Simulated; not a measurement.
# HfNi2Sn, r2SCAN with spin-orbit coupling: a self-consistent calculation at fixed positions

Program: an electronic-structure code (development build), plane waves with its own PAW datasets. The cell is a known structure type with other elements put in, at an estimated volume. It was generated, and needn't be a real material.

## Input

Lengths are in Å, energies in eV and positions fractional. Keys for the starting density, mixing and convergence are left out.

```yaml
crystal:
  lattice:
    - [0.0, 3.066497, 3.066497]
    - [3.066497, 0.0, 3.066497]
    - [3.066497, 3.066497, 0.0]
  atoms:
    - { symbol: Hf, position: [0.0, 0.0, 0.0] }
    - { symbol: Ni, position: [0.25, 0.25, 0.25] }
    - { symbol: Ni, position: [0.75, 0.75, 0.75] }
    - { symbol: Sn, position: [0.5, 0.5, 0.5] }
kpoints:
  mp_grid: { grid: [5, 5, 5], shift: [0.0, 0.0, 0.0] }
magnetization:
  noncollinear: true
  spin_orbit: true
scf:
  occupations: { method: fermi_dirac }
hamiltonian:
  pseudopotentials: { kind: paw_fr }
  xc: r2scan
basis:
  ecutwfc: 500
```

## Result

- Free energy: -33425.3779 eV per cell, -8356.3445 eV per atom (its zero depends on the PAW datasets)
- Energy extrapolated to zero smearing: -33425.3595 eV per cell
- Valence electrons: 76
- k-points at the start of the run: 10
- Spin: spinor wavefunctions, with every site's spin moment under 0.01 μB

Electrons near each atom are the smooth valence density's integral over a sphere (radii in Å: Hf 1.40, Ni 1.38, Sn 1.40). The spheres may overlap, only waves up to 11 Å⁻¹ are summed, and the values aren't ionic charges.

| Atom | Electrons |
|---|---|
| Hf 1 | 24.24 |
| Ni 2 | 17.94 |
| Ni 3 | 17.94 |
| Sn 4 | 12.67 |

Long-wave Fourier components of the smooth valence density, as its integral over the cell times exp(-iG·r), in electrons:

| h k l | d, Å | Re | Im |
|---|---|---|---|
| 0 1 0 | 3.541 | 9.89 | 0.00 |
| 1 0 0 | 3.541 | 9.89 | 0.00 |
| 0 0 1 | 3.541 | 9.89 | 0.00 |
| 1 1 1 | 3.541 | 9.89 | 0.00 |
| 0 1 1 | 3.067 | -1.71 | 0.00 |
| 1 0 1 | 3.067 | -1.71 | 0.00 |
| 1 1 0 | 3.067 | -1.71 | 0.00 |
| 1 -1 0 | 2.168 | 41.4 | 0.00 |
| 0 1 -1 | 2.168 | 41.4 | 0.00 |
| 1 0 -1 | 2.168 | 41.4 | 0.00 |
| 1 1 2 | 2.168 | 41.4 | 0.00 |
| 1 2 1 | 2.168 | 41.4 | 0.00 |
| 2 1 1 | 2.168 | 41.4 | 0.00 |
| 1 -1 1 | 1.849 | 6.33 | 0.00 |

This state isn't known to be the ground state.
